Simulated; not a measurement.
# Se2LuCs, PBEsol: a self-consistent calculation at fixed positions

Program: an electronic-structure code (development build), plane waves with its own PAW datasets. The cell is a known structure type with other elements put in, at an estimated volume. It was generated, and needn't be a real material.

## Input

Lengths are in Å, energies in eV and positions fractional. Keys for the starting density, mixing and convergence are left out.

```yaml
crystal:
  lattice:
    - [2.110336, 3.655205, 0.0]
    - [-2.110336, 3.655205, 0.0]
    - [0.0, -2.436803, 7.703061]
  atoms:
    - { symbol: Se, position: [0.23382, 0.23382, 0.70146] }
    - { symbol: Se, position: [0.76618, 0.76618, 0.29854] }
    - { symbol: Lu, position: [0.5, 0.5, 0.5] }
    - { symbol: Cs, position: [0.0, 0.0, 0.0] }
kpoints:
  mp_grid: { grid: [5, 5, 3], shift: [0.5, 0.5, 0.0] }
magnetization:
  spin_polarized: false
scf:
  occupations: { method: fermi_dirac, width: 0.0238 }
  lower_state_search: "off"
hamiltonian:
  pseudopotentials: { kind: paw }
  xc: pbesol
basis:
  ecutwfc: 420
```

## Result

- Free energy: -31052.2014 eV per cell, -7763.0504 eV per atom (its zero depends on the PAW datasets)
- Energy extrapolated to zero smearing: -31052.2014 eV per cell
- Valence electrons: 66
- k-points at the start of the run: 24
- Spin: not polarised

Electrons near each atom are the smooth valence density's integral over a sphere (radii in Å: Se 1.40, Lu 1.40, Cs 1.40). The spheres may overlap, only waves up to 11 Å⁻¹ are summed, and the values aren't ionic charges.

| Atom | Electrons |
|---|---|
| Se 1 | 15.08 |
| Se 2 | 15.08 |
| Lu 3 | 22.72 |
| Cs 4 | 6.71 |

Long-wave Fourier components of the smooth valence density, as the integral over the cell of the density times exp(-iG·r), in electrons:

| h k l | d, Å | Re | Im |
|---|---|---|---|
| 0 0 1 | 7.703 | -24.8 | 0.00 |
| 0 0 2 | 3.852 | 3.17 | 0.00 |
| 0 1 0 | 3.610 | -12.2 | 0.00 |
| 1 0 0 | 3.610 | -12.2 | 0.00 |
| 1 1 -1 | 3.610 | -12.2 | 0.00 |
| 1 0 -1 | 3.485 | -1.04 | 0.00 |
| 0 1 -1 | 3.485 | -1.04 | 0.00 |
| 1 1 0 | 3.485 | -1.04 | 0.00 |
| 0 1 1 | 3.089 | 41.1 | 0.00 |
| 1 0 1 | 3.089 | 41.1 | 0.00 |
| 1 1 -2 | 3.089 | 41.1 | 0.00 |
| 1 0 -2 | 2.867 | -3.67 | 0.00 |
| 0 1 -2 | 2.867 | -3.67 | 0.00 |
| 1 1 1 | 2.867 | -3.68 | 0.00 |

This state isn't known to be the ground state.
